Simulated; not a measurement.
# C2Sn6F6Si2, PBE: a self-consistent calculation at fixed positions

Program: an electronic-structure code (development build), plane waves with its own PAW datasets. The cell is a known structure type with other elements put in, then strained and with its atoms displaced. It was generated, and needn't be a real material.

## Input

Lengths are in Å, energies in eV and positions fractional. Keys for the starting density, mixing and convergence are left out.

```yaml
crystal:
  lattice:
    - [5.810721, 4.570587, 0.056883]
    - [5.728442, -4.468481, -0.000265]
    - [0.262595, -0.035292, -6.154804]
  atoms:
    - { symbol: C, position: [0.35043, 0.350912, 0.244019] }
    - { symbol: C, position: [0.648637, 0.640876, 0.758703] }
    - { symbol: Sn, position: [0.308635, 0.949247, 0.201084] }
    - { symbol: Sn, position: [0.05522, 0.703988, 0.807101] }
    - { symbol: Sn, position: [0.694093, 0.04196, 0.805649] }
    - { symbol: Sn, position: [0.945557, 0.297548, 0.203542] }
    - { symbol: F, position: [0.374096, 0.370232, 0.031618] }
    - { symbol: F, position: [0.627882, 0.637117, 0.973507] }
    - { symbol: Sn, position: [0.177856, 0.17835, 0.628952] }
    - { symbol: Sn, position: [0.830073, 0.822315, 0.36446] }
    - { symbol: Si, position: [0.190409, 0.196537, 0.31969] }
    - { symbol: Si, position: [0.813817, 0.804334, 0.687392] }
    - { symbol: F, position: [0.516847, 0.293383, 0.327752] }
    - { symbol: F, position: [0.715616, 0.48182, 0.696508] }
    - { symbol: F, position: [0.479988, 0.70075, 0.672891] }
    - { symbol: F, position: [0.294174, 0.51915, 0.317974] }
kpoints:
  mp_grid: { grid: [3, 3, 3], shift: [0.5, 0.5, 0.5] }
magnetization:
  spin_polarized: false
scf:
  occupations: { method: fermi_dirac }
  lower_state_search: "off"
hamiltonian:
  pseudopotentials: { kind: paw }
  xc: pbe
basis:
  ecutwfc: 420
```

## Result

- Free energy: -42734.6946 eV per cell, -2670.9184 eV per atom (its zero depends on the PAW datasets)
- Energy extrapolated to zero smearing: -42734.6287 eV per cell
- Valence electrons: 142
- k-points at the start of the run: 14
- Spin: not polarised

Electrons near each atom are the smooth valence density's integral over a sphere (radii in Å: C 1.06, Sn 1.40, F 0.96, Si 1.40). The spheres may overlap, only waves up to 11 Å⁻¹ are summed, and the values aren't ionic charges.

| Atom | Electrons |
|---|---|
| C 1 | 6.12 |
| C 2 | 6.35 |
| Sn 3 | 12.56 |
| Sn 4 | 12.62 |
| Sn 5 | 12.62 |
| Sn 6 | 12.61 |
| F 7 | 6.90 |
| F 8 | 6.89 |
| Sn 9 | 12.64 |
| Sn 10 | 12.53 |
| Si 11 | 6.42 |
| Si 12 | 6.29 |
| F 13 | 6.92 |
| F 14 | 7.03 |
| F 15 | 6.89 |
| F 16 | 6.94 |

Long-wave Fourier components of the smooth valence density, as its integral over the cell times exp(-iG·r), in electrons:

| h k l | d, Å | Re | Im |
|---|---|---|---|
| 1 0 0 | 7.177 | -1.35 | -0.32 |
| 0 1 0 | 7.050 | -0.63 | 0.71 |
| 0 0 1 | 6.156 | -0.94 | -0.70 |
| 1 1 0 | 5.765 | -11.5 | 0.39 |
| 0 1 1 | 4.714 | -23.8 | 1.09 |
| 1 0 1 | 4.705 | -23.7 | 1.41 |
| 1 0 -1 | 4.641 | 13.3 | 1.40 |
| 0 1 -1 | 4.563 | 14.6 | 1.61 |
| 1 -1 0 | 4.519 | 22.5 | -0.05 |
| 1 1 1 | 4.290 | 3.34 | 0.25 |
| 1 1 -1 | 4.130 | 5.91 | 0.83 |
| 1 -1 -1 | 3.664 | -11.8 | -0.19 |
| 1 -1 1 | 3.621 | -10.6 | 0.12 |
| 2 0 0 | 3.589 | -13.7 | 1.62 |

This state isn't known to be the ground state.
